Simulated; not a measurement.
# La2Cd2Si2S8, a composed functional: a self-consistent calculation at fixed positions

Program: an electronic-structure code (development build), plane waves with its own PAW datasets. The cell is a known structure type with other elements put in, then strained and with its atoms displaced. It was generated, and needn't be a real material.

## Input

Lengths are in Å, energies in eV and positions fractional. Keys for the starting density, mixing and convergence are left out.

```yaml
crystal:
  lattice:
    - [-10.340857, -0.001923, 0.003272]
    - [-0.001963, -5.105624, 3.201558]
    - [-6.4e-05, 5.107759, 3.204962]
  atoms:
    - { symbol: La, position: [0.996492, 0.988489, 0.001909] }
    - { symbol: La, position: [0.512594, 0.013452, 0.012407] }
    - { symbol: Cd, position: [0.246032, 0.626363, 0.285032] }
    - { symbol: Cd, position: [0.755645, 0.279535, 0.605581] }
    - { symbol: Si, position: [0.256554, 0.256673, 0.693377] }
    - { symbol: Si, position: [0.747491, 0.691537, 0.273048] }
    - { symbol: S, position: [0.574448, 0.906488, 0.47086] }
    - { symbol: S, position: [0.417163, 0.44914, 0.905804] }
    - { symbol: S, position: [0.909151, 0.928992, 0.467533] }
    - { symbol: S, position: [0.091134, 0.472555, 0.929413] }
    - { symbol: S, position: [0.252238, 0.925817, 0.710118] }
    - { symbol: S, position: [0.753911, 0.716907, 0.926966] }
    - { symbol: S, position: [0.252756, 0.1937, 0.32706] }
    - { symbol: S, position: [0.741511, 0.330228, 0.175259] }
kpoints:
  mp_grid: { grid: [2, 4, 4], shift: [0.0, 0.5, 0.0] }
magnetization:
  spin_polarized: false
scf:
  occupations: { method: fermi_dirac }
  lower_state_search: "off"
hamiltonian:
  pseudopotentials: { kind: paw }
  xc: { exchange: { slater: 0.77, pbe: 0.23 }, correlation: lyp }
basis:
  ecutwfc: 420
```

## Result

- Free energy: -36474.2844 eV per cell, -2605.3060 eV per atom (its zero depends on the PAW datasets)
- Energy extrapolated to zero smearing: -36474.1489 eV per cell
- Valence electrons: 118
- k-points at the start of the run: 16
- Spin: not polarised

Electrons near each atom are the smooth valence density's integral over a sphere (radii in Å: La 1.40, Cd 1.40, Si 1.40, S 1.32). The spheres may overlap, only waves up to 11 Å⁻¹ are summed, and the values aren't ionic charges.

| Atom | Electrons |
|---|---|
| La 1 | 8.09 |
| La 2 | 8.10 |
| Cd 3 | 18.78 |
| Cd 4 | 18.77 |
| Si 5 | 4.23 |
| Si 6 | 4.12 |
| S 7 | 5.30 |
| S 8 | 5.38 |
| S 9 | 5.38 |
| S 10 | 5.34 |
| S 11 | 5.53 |
| S 12 | 5.46 |
| S 13 | 5.42 |
| S 14 | 5.51 |

Long-wave Fourier components of the smooth valence density, as its integral over the cell times exp(-iG·r), in electrons:

| h k l | d, Å | Re | Im |
|---|---|---|---|
| 1 0 0 | 10.341 | 0.19 | 0.72 |
| 0 0 1 | 5.429 | -1.67 | -5.93 |
| 0 1 0 | 5.426 | 0.36 | -4.42 |
| 2 0 0 | 5.170 | -34.0 | -0.08 |
| 0 1 -1 | 5.107 | -16.8 | 0.32 |
| 1 0 1 | 4.807 | -16.8 | -7.53 |
| 1 0 -1 | 4.806 | 16.8 | -7.60 |
| 1 1 0 | 4.806 | 17.9 | 9.63 |
| 1 -1 0 | 4.803 | -18.5 | 7.18 |
| 1 1 -1 | 4.580 | -26.1 | 3.81 |
| 1 -1 1 | 4.578 | 25.3 | 0.43 |
| 2 0 1 | 3.745 | 21.6 | 5.22 |
| 2 1 0 | 3.744 | 24.6 | 7.31 |
| 2 0 -1 | 3.743 | 26.1 | -9.50 |

This state isn't known to be the ground state.
